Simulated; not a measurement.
# Ba2N6MnH, PBE: a self-consistent calculation at fixed positions

Program: an electronic-structure code (development build), plane waves with its own PAW datasets. The cell is a slab in vacuum. It was generated, and needn't be a real material.

## Input

Lengths are in Å, energies in eV and positions fractional. Keys for the starting density, mixing and convergence are left out.

```yaml
crystal:
  lattice:
    - [5.917256, 0.0, 0.0]
    - [-2.892778, -5.042145, 0.0]
    - [0.0, 0.0, 20.65514184]
  atoms:
    - { symbol: Ba, position: [0.5334, 0.442123, 0.52098125] }
    - { symbol: Ba, position: [0.216005, 0.81872, 0.41446652] }
    - { symbol: "N", position: [0.027997, 0.428523, 0.52927724] }
    - { symbol: "N", position: [0.216252, 0.310536, 0.41827615] }
    - { symbol: "N", position: [0.715799, 0.776767, 0.41453897] }
    - { symbol: "N", position: [0.526117, 0.939927, 0.52463656] }
    - { symbol: "N", position: [0.031688, 0.955857, 0.52376566] }
    - { symbol: "N", position: [0.740076, 0.308173, 0.41151981] }
    - { symbol: Mn, position: [0.881117, 0.121308, 0.46859333], spin: 4.5 }
    - { symbol: H, position: [0.226194, 0.822324, 0.58848019] }
kpoints:
  mp_grid: { grid: [4, 4, 1], shift: [0.0, 0.5, 0.0] }
magnetization:
  spin_polarized: true
scf:
  occupations: { method: fermi_dirac }
hamiltonian:
  pseudopotentials: { kind: paw }
  xc: pbe
efield:
  axis: 3
  dipole_correction: true
  amplitude: 0.296
basis:
  ecutwfc: 420
```

## Result

- Free energy: -18104.9859 eV per cell, -1810.4986 eV per atom (its zero depends on the PAW datasets)
- Energy extrapolated to zero smearing: -18104.9067 eV per cell
- Valence electrons: 66
- k-points at the start of the run: 8
- Spin: collinear
- Total spin moment of the cell: about -6.0 μB

Electrons near each atom are the smooth valence density's integral over a sphere (radii in Å: Ba 1.40, N 1.02, Mn 1.40, H 0.66). The spheres may overlap, only waves up to 11 Å⁻¹ are summed, and the values aren't ionic charges. The spin moments are the program's own, from other spheres that don't overlap.

| Atom | Electrons | Spin moment, μB |
|---|---|---|
| Ba 1 | 7.38 | -0.06 |
| Ba 2 | 7.37 | -0.05 |
| N 3 | 4.39 | -1.17 |
| N 4 | 4.45 | -1.04 |
| N 5 | 4.40 | -1.17 |
| N 6 | 4.39 | -1.11 |
| N 7 | 4.45 | -0.98 |
| N 8 | 4.41 | -1.14 |
| Mn 9 | 15.10 | 2.02 |
| H 10 | 0.40 | 0.32 |

Long-wave Fourier components of the smooth valence density, as its integral over the cell times exp(-iG·r), in electrons:

| h k l | d, Å | Re | Im |
|---|---|---|---|
| 0 0 1 | 20.655 | -60.9 | -11.3 |
| 0 0 2 | 10.328 | 47.5 | 18.5 |
| 0 0 3 | 6.885 | -30.1 | -19.2 |
| 0 0 4 | 5.164 | 14.0 | 13.9 |
| 1 0 0 | 5.133 | 8.57 | 6.46 |
| 1 -1 0 | 5.074 | 0.74 | 10.1 |
| 0 1 0 | 5.042 | 8.15 | -7.53 |
| 1 0 1 | 4.981 | -6.82 | -8.79 |
| 1 0 -1 | 4.981 | -9.61 | -4.28 |
| 1 -1 1 | 4.928 | 0.69 | -9.86 |
| 1 -1 -1 | 4.928 | -2.84 | -10.4 |
| 0 1 1 | 4.898 | -8.89 | 5.84 |
| 0 1 -1 | 4.898 | -6.93 | 9.50 |
| 1 0 2 | 4.596 | 4.47 | 10.8 |

This state isn't known to be the ground state.
